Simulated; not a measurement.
# CrSe, HSE06: a self-consistent calculation at fixed positions

Program: an electronic-structure code (development build), plane waves with its own PAW datasets. The cell is a known structure type with other elements put in, at an estimated volume. It was generated, and needn't be a real material.

## Input

Lengths are in Å, energies in eV and positions fractional. Keys for the starting density, mixing and convergence are left out.

```yaml
crystal:
  lattice:
    - [0.0, 2.892785, 2.892785]
    - [2.892785, 0.0, 2.892785]
    - [2.892785, 2.892785, 0.0]
  atoms:
    - { symbol: Cr, position: [0.0, 0.0, 0.0], spin: 3.0 }
    - { symbol: Se, position: [0.25, 0.25, 0.25] }
kpoints:
  mp_grid: { grid: [3, 3, 3], shift: [0, 0, 0] }
magnetization:
  spin_polarized: true
scf:
  occupations: { method: fermi_dirac }
hamiltonian:
  pseudopotentials: { kind: paw }
  xc: hse06
basis:
  ecutwfc: 420
```

## Result

The hybrid ran on the mesh above. Its free energy and density were then corrected to a 5×5×5 mesh, by adding the change that a PBE run showed between the two meshes.

- Free energy: -8848.3081 eV per cell, -4424.1540 eV per atom (its zero depends on the PAW datasets)
- Valence electrons: 30
- Spin: collinear
- Total spin moment of the cell: about 4.0 μB

Electrons near each atom are the smooth valence density's integral over a sphere (radii in Å: Cr 1.40, Se 1.40). The spheres may overlap, only waves up to 11 Å⁻¹ are summed, and the values aren't ionic charges. The spin moments are the program's own, from other spheres that don't overlap.

| Atom | Electrons | Spin moment, μB |
|---|---|---|
| Cr 1 | 13.09 | 3.63 |
| Se 2 | 15.18 | -0.20 |

Long-wave Fourier components of the smooth valence density, as the integral over the cell of the density times exp(-iG·r), in electrons:

| h k l | d, Å | Re | Im |
|---|---|---|---|
| 0 0 1 | 3.340 | 9.98 | -11.7 |
| 0 1 0 | 3.340 | 9.98 | -11.7 |
| 1 0 0 | 3.340 | 9.98 | -11.7 |
| 1 1 1 | 3.340 | 9.98 | 11.7 |
| 0 1 1 | 2.893 | -1.44 | 0.00 |
| 1 0 1 | 2.893 | -1.44 | 0.00 |
| 1 1 0 | 2.893 | -1.47 | 0.00 |
| 0 1 -1 | 2.046 | 14.8 | 0.00 |
| 1 0 -1 | 2.046 | 14.8 | 0.00 |
| 1 1 2 | 2.046 | 14.8 | 0.00 |
| 1 2 1 | 2.046 | 14.8 | 0.00 |
| 1 -1 0 | 2.046 | 14.8 | 0.00 |
| 2 1 1 | 2.046 | 14.8 | 0.00 |
| 0 1 2 | 1.744 | 5.71 | 6.66 |

This state isn't known to be the ground state. The atoms' spin moments are those before the correction to the finer mesh.
